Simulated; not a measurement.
# OHBr, r2SCAN: a self-consistent calculation at fixed positions

Program: an electronic-structure code (development build), plane waves with its own PAW datasets. The system is an isolated atom, molecule or cluster in a periodic box.

## Input

Lengths are in Å, energies in eV and positions fractional. Keys for the starting density, mixing and convergence are left out.

```yaml
crystal:
  lattice:
    - [12.815855, 0.0, 0.0]
    - [0.0, 11.529087, 0.0]
    - [0.0, 0.0, 12.149968]
  atoms:
    - { symbol: O, position: [0.560096739, 0.528450679, 0.474124556] }
    - { symbol: H, position: [0.575796312, 0.504091424, 0.552547571] }
    - { symbol: Br, position: [0.424203688, 0.471549321, 0.447452429] }
kpoints:
  mp_grid: { grid: [1, 1, 1], shift: [0.0, 0.0, 0.0] }
magnetization:
  spin_polarized: false
scf:
  occupations: { method: fermi_dirac }
  lower_state_search: "off"
hamiltonian:
  pseudopotentials: { kind: paw }
  xc: r2scan
basis:
  ecutwfc: 500
```

## Result

- Free energy: -3375.2579 eV per cell, -1125.0860 eV per atom (its zero depends on the PAW datasets)
- Energy extrapolated to zero smearing: -3375.2579 eV per cell
- Valence electrons: 14
- k-points at the start of the run: 1
- Spin: not polarised

Electrons near each atom are the smooth valence density's integral over a sphere (radii in Å: O 0.95, H 0.66, Br 1.40). The spheres may overlap, only waves up to 11 Å⁻¹ are summed, and the values aren't ionic charges.

| Atom | Electrons |
|---|---|
| O 1 | 5.70 |
| H 2 | 0.94 |
| Br 3 | 6.11 |

Long-wave Fourier components of the smooth valence density, as its integral over the cell times exp(-iG·r), in electrons:

| h k l | d, Å | Re | Im |
|---|---|---|---|
| 1 0 0 | 12.816 | -12.3 | -0.44 |
| 0 0 1 | 12.150 | -13.0 | -2.91 |
| 0 1 0 | 11.529 | -13.2 | -0.04 |
| 1 0 1 | 8.817 | 10.8 | 2.75 |
| 1 0 -1 | 8.817 | 12.0 | -2.31 |
| 1 1 0 | 8.571 | 10.7 | 0.30 |
| 1 -1 0 | 8.571 | 12.4 | 0.33 |
| 0 1 1 | 8.363 | 12.0 | 2.67 |
| 0 1 -1 | 8.363 | 12.4 | -2.75 |
| 1 1 1 | 7.004 | -9.18 | -2.18 |
| 1 1 -1 | 7.004 | -10.6 | 2.14 |
| 1 -1 1 | 7.004 | -11.1 | -2.75 |
| 1 -1 -1 | 7.004 | -12.0 | 2.35 |
| 2 0 0 | 6.408 | 7.94 | 0.18 |

This state isn't known to be the ground state.
